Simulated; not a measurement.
# Co2TiGe, a composed functional: a self-consistent calculation at fixed positions

Program: an electronic-structure code (development build), plane waves with its own PAW datasets. The cell is a known structure type with other elements put in, at an estimated volume. It was generated, and needn't be a real material.

## Input

Lengths are in Å, energies in eV and positions fractional. Keys for the starting density, mixing and convergence are left out.

```yaml
crystal:
  lattice:
    - [0.0, 2.892999, 2.892999]
    - [2.892999, 0.0, 2.892999]
    - [2.892999, 2.892999, 0.0]
  atoms:
    - { symbol: Co, position: [0.25, 0.25, 0.25] }
    - { symbol: Co, position: [0.75, 0.75, 0.75] }
    - { symbol: Ti, position: [0.5, 0.5, 0.5] }
    - { symbol: Ge, position: [0.0, 0.0, 0.0] }
kpoints:
  mp_grid: { grid: [3, 3, 3], shift: [0, 0, 0] }
magnetization:
  spin_polarized: false
scf:
  occupations: { method: fermi_dirac }
hamiltonian:
  pseudopotentials: { kind: paw }
  xc: { exchange: pbe, correlation: pbe, exx: { coeff: 0.089 } }
basis:
  ecutwfc: 420
```

## Result

The hybrid ran on the mesh above. Its free energy and density were then corrected to a 5×5×5 mesh, by adding the change that a PBE run showed between the two meshes.

- Free energy: -17047.0492 eV per cell, -4261.7623 eV per atom (its zero depends on the PAW datasets)
- Valence electrons: 60
- k-points at the start of the run: 4
- Spin: not polarised

Electrons near each atom are the smooth valence density's integral over a sphere (radii in Å: Co 1.39, Ti 1.40, Ge 1.40). The spheres may overlap, only waves up to 11 Å⁻¹ are summed, and the values aren't ionic charges.

| Atom | Electrons |
|---|---|
| Co 1 | 17.01 |
| Co 2 | 17.01 |
| Ti 3 | 11.16 |
| Ge 4 | 13.31 |

Long-wave Fourier components of the smooth valence density, as its integral over the cell times exp(-iG·r), in electrons:

| h k l | d, Å | Re | Im |
|---|---|---|---|
| 0 0 1 | 3.341 | 2.34 | 0.00 |
| 0 1 0 | 3.341 | 2.34 | 0.00 |
| 1 0 0 | 3.341 | 2.34 | 0.00 |
| 1 1 1 | 3.341 | 2.34 | 0.00 |
| 0 1 1 | 2.893 | -8.34 | 0.00 |
| 1 0 1 | 2.893 | -8.34 | 0.00 |
| 1 1 0 | 2.893 | -8.34 | 0.00 |
| 0 1 -1 | 2.046 | 31.8 | 0.00 |
| 1 0 -1 | 2.046 | 31.8 | 0.00 |
| 1 1 2 | 2.046 | 31.8 | 0.00 |
| 1 -1 0 | 2.046 | 31.8 | 0.00 |
| 1 2 1 | 2.046 | 31.8 | 0.00 |
| 2 1 1 | 2.046 | 31.8 | 0.00 |
| 0 1 2 | 1.744 | 2.56 | 0.00 |

This state isn't known to be the ground state.
